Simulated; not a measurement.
# Fe2Cl2O2, r2SCAN: a self-consistent calculation at fixed positions

Program: an electronic-structure code (development build), plane waves with its own PAW datasets. The cell matches entry 2106381 of the Crystallography Open Database, at 1.033 times its volume per atom.

## Input

Lengths are in Å, energies in eV and positions fractional. Keys for the starting density, mixing and convergence are left out.

```yaml
crystal:
  lattice:
    - [3.82152771, 0.0, 0.0]
    - [0.0, 8.00397748, 0.0]
    - [0.0, 0.0, 3.33827632]
  atoms:
    - { symbol: Fe, position: [0.25, 0.11568, 0.75], spin: 4.0 }
    - { symbol: Fe, position: [0.75, 0.88432, 0.25], spin: -4.0 }
    - { symbol: Cl, position: [0.25, 0.33003, 0.25] }
    - { symbol: Cl, position: [0.75, 0.66997, 0.75] }
    - { symbol: O, position: [0.25, 0.95168, 0.25] }
    - { symbol: O, position: [0.75, 0.04832, 0.75] }
kpoints:
  mp_grid: { grid: [5, 3, 5], shift: [0.0, 0.5, 0.5] }
magnetization:
  spin_polarized: true
scf:
  occupations: { method: cold, width: 0.0296 }
hamiltonian:
  pseudopotentials: { kind: paw }
  xc: r2scan
basis:
  ecutwfc: 500
```

## Result

- Free energy: -12279.0245 eV per cell, -2046.5041 eV per atom (its zero depends on the PAW datasets)
- Energy extrapolated to zero smearing: -12279.0245 eV per cell
- Valence electrons: 58
- k-points at the start of the run: 18
- Spin: collinear
- Total spin moment of the cell: about 0.0 μB

Electrons near each atom are the smooth valence density's integral over a sphere (radii in Å: Fe 1.40, Cl 1.28, O 0.95). The spheres may overlap, only waves up to 11 Å⁻¹ are summed, and the values aren't ionic charges. The spin moments are the program's own, from other spheres that don't overlap.

| Atom | Electrons | Spin moment, μB |
|---|---|---|
| Fe 1 | 15.45 | 3.85 |
| Fe 2 | 15.45 | -3.85 |
| Cl 3 | 6.24 | 0.20 |
| Cl 4 | 6.24 | -0.20 |
| O 5 | 5.74 | -0.03 |
| O 6 | 5.74 | 0.03 |

Long-wave Fourier components of the smooth valence density, as its integral over the cell times exp(-iG·r), in electrons:

| h k l | d, Å | Re | Im |
|---|---|---|---|
| 0 1 0 | 8.004 | 27.2 | 0.00 |
| 0 2 0 | 4.002 | 6.27 | 0.00 |
| 1 1 0 | 3.449 | -20.2 | 0.00 |
| 1 -1 0 | 3.449 | 20.2 | 0.00 |
| 0 1 1 | 3.081 | 11.3 | 0.00 |
| 0 1 -1 | 3.081 | -11.3 | 0.00 |
| 1 2 0 | 2.764 | -11.2 | 0.00 |
| 1 -2 0 | 2.764 | 11.2 | 0.00 |
| 0 3 0 | 2.668 | -1.07 | 0.00 |
| 0 2 1 | 2.563 | 29.2 | 0.00 |
| 0 2 -1 | 2.563 | -29.2 | 0.00 |
| 1 0 1 | 2.514 | 6.99 | 0.00 |
| 1 0 -1 | 2.514 | -6.99 | 0.00 |
| 1 1 1 | 2.399 | 9.48 | 0.00 |

This state isn't known to be the ground state.
